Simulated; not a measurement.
# O2SbLi, r2SCAN: a self-consistent calculation at fixed positions

Program: an electronic-structure code (development build), plane waves with its own PAW datasets. The cell is a known structure type with other elements put in, at an estimated volume, with no exact symmetry. It was generated, and needn't be a real material.

## Input

Lengths are in Å, energies in eV and positions fractional. Keys for the starting density, mixing and convergence are left out.

```yaml
crystal:
  lattice:
    - [3.20651759, -0.00509357, 0.09003506]
    - [-1.60766994, 2.76132532, -0.03987923]
    - [-1.45560444, 0.93196731, 5.2983193]
  atoms:
    - { symbol: O, position: [0.284947, 0.848403, 0.663119] }
    - { symbol: O, position: [0.796624, 0.308728, 0.239994] }
    - { symbol: Sb, position: [0.507184, 0.478566, 0.532512] }
    - { symbol: Li, position: [0.0543, 0.026854, 0.012731] }
kpoints:
  mp_grid: { grid: [7, 7, 4], shift: [0.5, 0.0, 0.5] }
magnetization:
  spin_polarized: false
scf:
  occupations: { method: fermi_dirac }
  lower_state_search: "off"
hamiltonian:
  pseudopotentials: { kind: paw }
  xc: r2scan
basis:
  ecutwfc: 500
```

## Result

- Free energy: -7838.5251 eV per cell, -1959.6313 eV per atom (its zero depends on the PAW datasets)
- Energy extrapolated to zero smearing: -7838.5243 eV per cell
- Valence electrons: 30
- k-points at the start of the run: 98
- Spin: not polarised

Electrons near each atom are the smooth valence density's integral over a sphere (radii in Å: O 0.95, Sb 1.40, Li 1.40). The spheres may overlap, only waves up to 11 Å⁻¹ are summed, and the values aren't ionic charges.

| Atom | Electrons |
|---|---|
| O 1 | 6.01 |
| O 2 | 5.63 |
| Sb 3 | 13.88 |
| Li 4 | 2.74 |

Long-wave Fourier components of the smooth valence density, as the integral over the cell of the density times exp(-iG·r), in electrons:

| h k l | d, Å | Re | Im |
|---|---|---|---|
| 0 0 1 | 5.335 | -12.0 | 1.32 |
| 1 0 0 | 2.749 | -6.27 | -0.21 |
| 0 1 0 | 2.717 | -5.40 | -1.74 |
| 1 -1 -1 | 2.712 | -5.77 | -0.43 |
| 0 0 2 | 2.668 | 2.97 | -7.76 |
| 1 -1 0 | 2.659 | 1.57 | -3.67 |
| 0 1 1 | 2.611 | 1.48 | 0.49 |
| 1 0 -1 | 2.575 | 2.60 | 4.97 |
| 1 0 1 | 2.331 | 15.4 | -2.14 |
| 0 1 -1 | 2.267 | 12.7 | -2.72 |
| 1 -1 -2 | 2.232 | 14.4 | -0.88 |
| 1 -1 1 | 2.146 | -2.19 | 3.29 |
| 0 1 2 | 2.094 | -2.31 | 1.41 |
| 1 0 -2 | 2.043 | -2.38 | -4.40 |

This state isn't known to be the ground state.
